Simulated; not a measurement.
# TeCu2Na2O6, PBE: a self-consistent calculation at fixed positions

Program: an electronic-structure code (development build), plane waves with its own PAW datasets. The cell matches entry 4309206 of the Crystallography Open Database, at 0.991 times its volume per atom.

## Input

Lengths are in Å, energies in eV and positions fractional. Keys for the starting density, mixing and convergence are left out.

```yaml
crystal:
  lattice:
    - [2.84416889, 4.32419943, 0.0]
    - [2.84416889, -4.32419943, 0.0]
    - [2.38320208, 0.0, -5.41880993]
  atoms:
    - { symbol: Te, position: [0.0, 0.0, 0.0] }
    - { symbol: Cu, position: [0.66475, 0.33525, 0.0], spin: 1.0 }
    - { symbol: Cu, position: [0.33525, 0.66475, 0.0], spin: -1.0 }
    - { symbol: Na, position: [0.18392, 0.81608, 0.5] }
    - { symbol: Na, position: [0.81608, 0.18392, 0.5] }
    - { symbol: O, position: [0.3568, 0.0304, 0.7879] }
    - { symbol: O, position: [0.9696, 0.6432, 0.2121] }
    - { symbol: O, position: [0.6432, 0.9696, 0.2121] }
    - { symbol: O, position: [0.0304, 0.3568, 0.7879] }
    - { symbol: O, position: [0.7574, 0.7574, 0.836] }
    - { symbol: O, position: [0.2426, 0.2426, 0.164] }
kpoints:
  mp_grid: { grid: [4, 4, 4], shift: [0.5, 0.5, 0.0] }
magnetization:
  spin_polarized: true
scf:
  occupations: { method: fermi_dirac }
hamiltonian:
  pseudopotentials: { kind: paw }
  xc: pbe
basis:
  ecutwfc: 420
```

## Result

- Free energy: -26604.6613 eV per cell, -2418.6056 eV per atom (its zero depends on the PAW datasets)
- Energy extrapolated to zero smearing: -26604.6537 eV per cell
- Valence electrons: 108
- k-points at the start of the run: 22
- Spin: collinear
- Total spin moment of the cell: about 0.0 μB

Electrons near each atom are the smooth valence density's integral over a sphere (radii in Å: Te 1.40, Cu 1.40, Na 1.40, O 0.95). The spheres may overlap, only waves up to 11 Å⁻¹ are summed, and the values aren't ionic charges. The spin moments are the program's own, from other spheres that don't overlap.

| Atom | Electrons | Spin moment, μB |
|---|---|---|
| Te 1 | 15.35 | 0.00 |
| Cu 2 | 18.95 | 0.56 |
| Cu 3 | 18.95 | -0.56 |
| Na 4 | 8.46 | 0.00 |
| Na 5 | 8.46 | 0.00 |
| O 6 | 5.74 | -0.09 |
| O 7 | 5.74 | -0.09 |
| O 8 | 5.74 | 0.09 |
| O 9 | 5.74 | 0.09 |
| O 10 | 5.73 | 0.00 |
| O 11 | 5.73 | 0.00 |

Long-wave Fourier components of the smooth valence density, as its integral over the cell times exp(-iG·r), in electrons:

| h k l | d, Å | Re | Im |
|---|---|---|---|
| 0 0 1 | 5.419 | 42.3 | 0.00 |
| 0 1 0 | 4.461 | 5.44 | 0.00 |
| 1 0 0 | 4.461 | 5.44 | 0.00 |
| 1 -1 0 | 4.324 | -13.5 | 0.00 |
| 0 1 1 | 4.234 | -8.99 | 0.00 |
| 1 0 1 | 4.234 | -8.99 | 0.00 |
| 1 -1 1 | 3.380 | 7.67 | 0.00 |
| 1 -1 -1 | 3.380 | 7.67 | 0.00 |
| 0 1 -1 | 2.977 | -10.9 | 0.00 |
| 1 0 -1 | 2.977 | -10.9 | 0.00 |
| 1 1 1 | 2.834 | 26.4 | 0.00 |
| 0 1 2 | 2.780 | -7.10 | 0.00 |
| 1 0 2 | 2.780 | -7.10 | 0.00 |
| 0 0 2 | 2.709 | 29.8 | 0.00 |

This state isn't known to be the ground state.
